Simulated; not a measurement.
# Tb2Hg4Co4, r2SCAN: a self-consistent calculation at fixed positions

Program: an electronic-structure code (development build), plane waves with its own PAW datasets. The cell is disordered. It was generated, and needn't be a real material.

## Input

Lengths are in Å, energies in eV and positions fractional. Keys for the starting density, mixing and convergence are left out.

```yaml
crystal:
  lattice:
    - [5.781296, -0.184663, 0.348556]
    - [0.106298, 6.516273, 0.969841]
    - [-0.022326, -0.614221, 5.756445]
  atoms:
    - { symbol: Tb, position: [0.589197, 0.103803, 0.594438] }
    - { symbol: Tb, position: [0.411664, 0.86596, 0.109706] }
    - { symbol: Hg, position: [0.416992, 0.511928, 0.781196] }
    - { symbol: Hg, position: [0.818747, 0.16397, 0.111861] }
    - { symbol: Hg, position: [0.927885, 0.815717, 0.92058] }
    - { symbol: Hg, position: [0.112585, 0.69902, 0.517411] }
    - { symbol: Co, position: [0.864142, 0.444274, 0.782167] }
    - { symbol: Co, position: [0.685532, 0.562555, 0.388339] }
    - { symbol: Co, position: [0.09872, 0.097115, 0.448474] }
    - { symbol: Co, position: [0.096536, 0.477004, 0.150557] }
kpoints:
  mp_grid: { grid: [3, 3, 3], shift: [0.0, 0.5, 0.0] }
magnetization:
  spin_polarized: false
scf:
  occupations: { method: methfessel_paxton, width: 0.0417 }
hamiltonian:
  pseudopotentials: { kind: paw }
  xc: r2scan
basis:
  ecutwfc: 500
```

## Result

- Free energy: -95731.8740 eV per cell, -9573.1874 eV per atom (its zero depends on the PAW datasets)
- Energy extrapolated to zero smearing: -95731.8747 eV per cell
- Valence electrons: 186
- k-points at the start of the run: 14
- Spin: not polarised

Electrons near each atom are the smooth valence density's integral over a sphere (radii in Å: Tb 1.40, Hg 1.40, Co 1.39). The spheres may overlap, only waves up to 11 Å⁻¹ are summed, and the values aren't ionic charges.

| Atom | Electrons |
|---|---|
| Tb 1 | 16.76 |
| Tb 2 | 16.82 |
| Hg 3 | 18.72 |
| Hg 4 | 18.82 |
| Hg 5 | 18.79 |
| Hg 6 | 18.84 |
| Co 7 | 16.51 |
| Co 8 | 16.21 |
| Co 9 | 16.29 |
| Co 10 | 16.36 |

Long-wave Fourier components of the smooth valence density, as its integral over the cell times exp(-iG·r), in electrons:

| h k l | d, Å | Re | Im |
|---|---|---|---|
| 0 1 0 | 6.583 | -15.1 | 11.0 |
| 1 0 0 | 5.784 | 23.4 | 11.6 |
| 0 0 1 | 5.774 | -0.73 | 2.36 |
| 0 1 1 | 4.434 | -3.26 | -10.2 |
| 1 -1 0 | 4.365 | -24.0 | -1.13 |
| 1 1 0 | 4.326 | 14.5 | 2.67 |
| 0 1 -1 | 4.253 | 1.59 | 19.3 |
| 1 0 1 | 4.214 | -0.41 | -0.40 |
| 1 0 -1 | 3.970 | 11.4 | 16.7 |
| 1 1 1 | 3.588 | -26.8 | 11.8 |
| 1 -1 1 | 3.511 | 5.83 | 31.8 |
| 1 -1 -1 | 3.453 | -25.2 | 18.0 |
| 1 1 -1 | 3.348 | 19.4 | -0.36 |
| 0 2 0 | 3.292 | 25.5 | -21.1 |

This state isn't known to be the ground state.
